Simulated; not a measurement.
# PbBr3, r2SCAN: a self-consistent calculation at fixed positions

Program: an electronic-structure code (development build), plane waves with its own PAW datasets. The system is an isolated atom, molecule or cluster in a periodic box.

## Input

Lengths are in Å, energies in eV and positions fractional. Keys for the starting density, mixing and convergence are left out.

```yaml
crystal:
  lattice:
    - [12.058552, 0.0, 0.0]
    - [0.0, 11.355764, 0.0]
    - [0.0, 0.0, 9.730768]
  atoms:
    - { symbol: Pb, position: [0.504706242, 0.518530327, 0.597671073] }
    - { symbol: Br, position: [0.324663336, 0.655243828, 0.594648346] }
    - { symbol: Br, position: [0.675336664, 0.643964964, 0.484210563] }
    - { symbol: Br, position: [0.459433231, 0.344756172, 0.402328927] }
kpoints:
  mp_grid: { grid: [1, 1, 1], shift: [0.0, 0.0, 0.0] }
magnetization:
  spin_polarized: true
scf:
  occupations: { method: fermi_dirac }
hamiltonian:
  pseudopotentials: { kind: paw }
  xc: r2scan
basis:
  ecutwfc: 500
```

## Result

- Free energy: -20300.8266 eV per cell, -5075.2067 eV per atom (its zero depends on the PAW datasets)
- Energy extrapolated to zero smearing: -20300.7936 eV per cell
- Valence electrons: 35
- k-points at the start of the run: 1
- Spin: collinear
- Total spin moment of the cell: about 0.9 μB

Electrons near each atom are the smooth valence density's integral over a sphere (radii in Å: Pb 1.40, Br 1.40). The spheres may overlap, only waves up to 11 Å⁻¹ are summed, and the values aren't ionic charges. The spin moments are the program's own, from other spheres that don't overlap.

| Atom | Electrons | Spin moment, μB |
|---|---|---|
| Pb 1 | 11.82 | 0.08 |
| Br 2 | 5.99 | 0.18 |
| Br 3 | 5.96 | 0.20 |
| Br 4 | 5.95 | 0.22 |

Long-wave Fourier components of the smooth valence density, as its integral over the cell times exp(-iG·r), in electrons:

| h k l | d, Å | Re | Im |
|---|---|---|---|
| 1 0 0 | 12.059 | -25.6 | -1.32 |
| 0 1 0 | 11.356 | -24.5 | 6.76 |
| 0 0 1 | 9.731 | -27.7 | 6.49 |
| 1 1 0 | 8.267 | 17.9 | -0.80 |
| 1 -1 0 | 8.267 | 20.1 | 1.26 |
| 1 0 1 | 7.573 | 22.5 | -4.71 |
| 1 0 -1 | 7.573 | 17.4 | 4.81 |
| 0 1 1 | 7.389 | 13.1 | -12.3 |
| 0 1 -1 | 7.389 | 25.4 | 0.44 |
| 1 1 1 | 6.300 | -10.1 | 10.3 |
| 1 1 -1 | 6.300 | -16.4 | -7.25 |
| 1 -1 1 | 6.300 | -22.1 | 1.18 |
| 1 -1 -1 | 6.300 | -10.6 | -2.73 |
| 2 0 0 | 6.029 | 9.58 | 2.11 |

This state isn't known to be the ground state.
